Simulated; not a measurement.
# Sm4Ge6Li4, PBE: a self-consistent calculation at fixed positions

Program: an electronic-structure code (development build), plane waves with its own PAW datasets. The cell is strained, with displaced atoms. It was generated, and needn't be a real material.

## Input

Lengths are in Å, energies in eV and positions fractional. Keys for the starting density, mixing and convergence are left out.

```yaml
crystal:
  lattice:
    - [4.251386, -0.001605, -0.000771]
    - [2.129087, -8.986629, -0.003715]
    - [0.001207, -0.002463, -6.647848]
  atoms:
    - { symbol: Sm, position: [0.382524, 0.113059, 0.73493] }
    - { symbol: Sm, position: [0.538381, 0.902451, 0.25656] }
    - { symbol: Sm, position: [0.616916, 0.679108, 0.810188] }
    - { symbol: Sm, position: [0.350229, 0.339411, 0.229021] }
    - { symbol: Ge, position: [0.109885, 0.882344, 0.973805] }
    - { symbol: Ge, position: [0.012827, 0.118914, 0.423804] }
    - { symbol: Ge, position: [0.966389, 0.142925, 0.051383] }
    - { symbol: Ge, position: [0.046376, 0.870666, 0.601755] }
    - { symbol: Ge, position: [0.284347, 0.442361, 0.802513] }
    - { symbol: Ge, position: [0.698474, 0.572546, 0.258196] }
    - { symbol: Li, position: [0.175688, 0.624633, 0.433984] }
    - { symbol: Li, position: [0.798352, 0.3567, 0.950905] }
    - { symbol: Li, position: [0.81104, 0.373991, 0.55882] }
    - { symbol: Li, position: [0.134149, 0.629077, 0.075888] }
kpoints:
  mp_grid: { grid: [4, 2, 3], shift: [0.5, 0.5, 0.0] }
magnetization:
  spin_polarized: false
scf:
  occupations: { method: fermi_dirac }
  lower_state_search: "off"
hamiltonian:
  pseudopotentials: { kind: paw }
  xc: pbe
basis:
  ecutwfc: 420
```

## Result

- Free energy: -59555.0910 eV per cell, -4253.9351 eV per atom (its zero depends on the PAW datasets)
- Energy extrapolated to zero smearing: -59553.5807 eV per cell
- Valence electrons: 160
- k-points at the start of the run: 12
- Spin: not polarised

Electrons near each atom are the smooth valence density's integral over a sphere (radii in Å: Sm 1.40, Ge 1.40, Li 1.40). The spheres may overlap, only waves up to 11 Å⁻¹ are summed, and the values aren't ionic charges.

| Atom | Electrons |
|---|---|
| Sm 1 | 13.87 |
| Sm 2 | 13.83 |
| Sm 3 | 13.81 |
| Sm 4 | 13.81 |
| Ge 5 | 13.33 |
| Ge 6 | 13.26 |
| Ge 7 | 13.32 |
| Ge 8 | 13.09 |
| Ge 9 | 13.09 |
| Ge 10 | 13.12 |
| Li 11 | 3.09 |
| Li 12 | 3.59 |
| Li 13 | 2.95 |
| Li 14 | 3.38 |

Long-wave Fourier components of the smooth valence density, as its integral over the cell times exp(-iG·r), in electrons:

| h k l | d, Å | Re | Im |
|---|---|---|---|
| 0 1 0 | 8.986 | 14.0 | -0.16 |
| 0 0 1 | 6.648 | 11.7 | -2.33 |
| 0 1 1 | 5.346 | -12.8 | 2.05 |
| 0 1 -1 | 5.342 | 1.20 | -0.64 |
| 0 2 0 | 4.493 | 7.18 | -0.40 |
| 1 1 0 | 4.138 | 8.38 | -13.7 |
| 1 0 0 | 4.136 | 5.74 | -15.3 |
| 0 2 1 | 3.724 | -1.59 | 0.78 |
| 0 2 -1 | 3.721 | -4.74 | 5.71 |
| 1 1 1 | 3.514 | -7.95 | 0.77 |
| 1 0 1 | 3.512 | 12.8 | -1.66 |
| 1 1 -1 | 3.512 | 15.4 | -3.12 |
| 1 0 -1 | 3.512 | -17.6 | -4.07 |
| 1 2 0 | 3.468 | 19.3 | -7.42 |

This state isn't known to be the ground state.
